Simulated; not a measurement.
# In4S4, a composed functional: a self-consistent calculation at fixed positions

Program: an electronic-structure code (development build), plane waves with its own PAW datasets. The cell is a known structure type with other elements put in, then strained and with its atoms displaced. It was generated, and needn't be a real material.

## Input

Lengths are in Å, energies in eV and positions fractional. Keys for the starting density, mixing and convergence are left out.

```yaml
crystal:
  lattice:
    - [1.952088, 3.415315, -0.020731]
    - [-1.939601, 3.408106, -0.002583]
    - [-0.075864, -0.056268, 16.395358]
  atoms:
    - { symbol: In, position: [0.353077, 0.220644, 0.155456] }
    - { symbol: In, position: [0.687662, 0.681912, 0.658949] }
    - { symbol: In, position: [0.39151, 0.308324, 0.349678] }
    - { symbol: In, position: [0.65434, 0.680607, 0.860669] }
    - { symbol: S, position: [0.306978, 0.356203, 0.606705] }
    - { symbol: S, position: [0.725203, 0.657256, 0.102706] }
    - { symbol: S, position: [0.276567, 0.368392, 0.889447] }
    - { symbol: S, position: [0.626757, 0.746196, 0.394855] }
kpoints:
  mp_grid: { grid: [3, 3, 1], shift: [0, 0, 0] }
magnetization:
  spin_polarized: false
scf:
  occupations: { method: cold, width: 0.0547 }
hamiltonian:
  pseudopotentials: { kind: paw }
  xc: { preset: r2scan0, exx: 0.071 }
basis:
  ecutwfc: 500
```

## Result

The hybrid ran on the mesh above. Its free energy and density were then corrected to a 5×5×2 mesh, by adding the change that an r2SCAN run showed between the two meshes.

- Free energy: -26070.1882 eV per cell, -3258.7735 eV per atom (its zero depends on the PAW datasets)
- Valence electrons: 76
- k-points at the start of the run: 5
- Spin: not polarised

Electrons near each atom are the smooth valence density's integral over a sphere (radii in Å: In 1.40, S 1.32). The spheres may overlap, only waves up to 11 Å⁻¹ are summed, and the values aren't ionic charges.

| Atom | Electrons |
|---|---|
| In 1 | 11.73 |
| In 2 | 11.58 |
| In 3 | 11.78 |
| In 4 | 11.76 |
| S 5 | 5.51 |
| S 6 | 5.64 |
| S 7 | 5.69 |
| S 8 | 5.71 |

Long-wave Fourier components of the smooth valence density, as its integral over the cell times exp(-iG·r), in electrons:

| h k l | d, Å | Re | Im |
|---|---|---|---|
| 0 0 1 | 16.395 | 0.87 | -0.09 |
| 0 0 2 | 8.197 | -10.2 | 1.15 |
| 0 0 3 | 5.465 | 0.90 | 0.94 |
| 0 0 4 | 4.099 | -42.3 | 4.04 |
| 1 1 0 | 3.412 | -28.5 | -0.76 |
| 1 0 0 | 3.386 | -23.9 | 1.90 |
| 0 1 0 | 3.375 | -14.6 | 0.31 |
| 1 1 -1 | 3.345 | -16.6 | -4.57 |
| 1 1 1 | 3.336 | 11.4 | -3.10 |
| 1 0 -1 | 3.323 | 15.6 | -3.42 |
| 0 1 1 | 3.309 | -17.6 | -5.39 |
| 1 0 1 | 3.308 | -12.6 | 3.92 |
| 0 1 -1 | 3.303 | 18.9 | 6.29 |
| 0 0 5 | 3.279 | -3.52 | -0.18 |

This state isn't known to be the ground state.
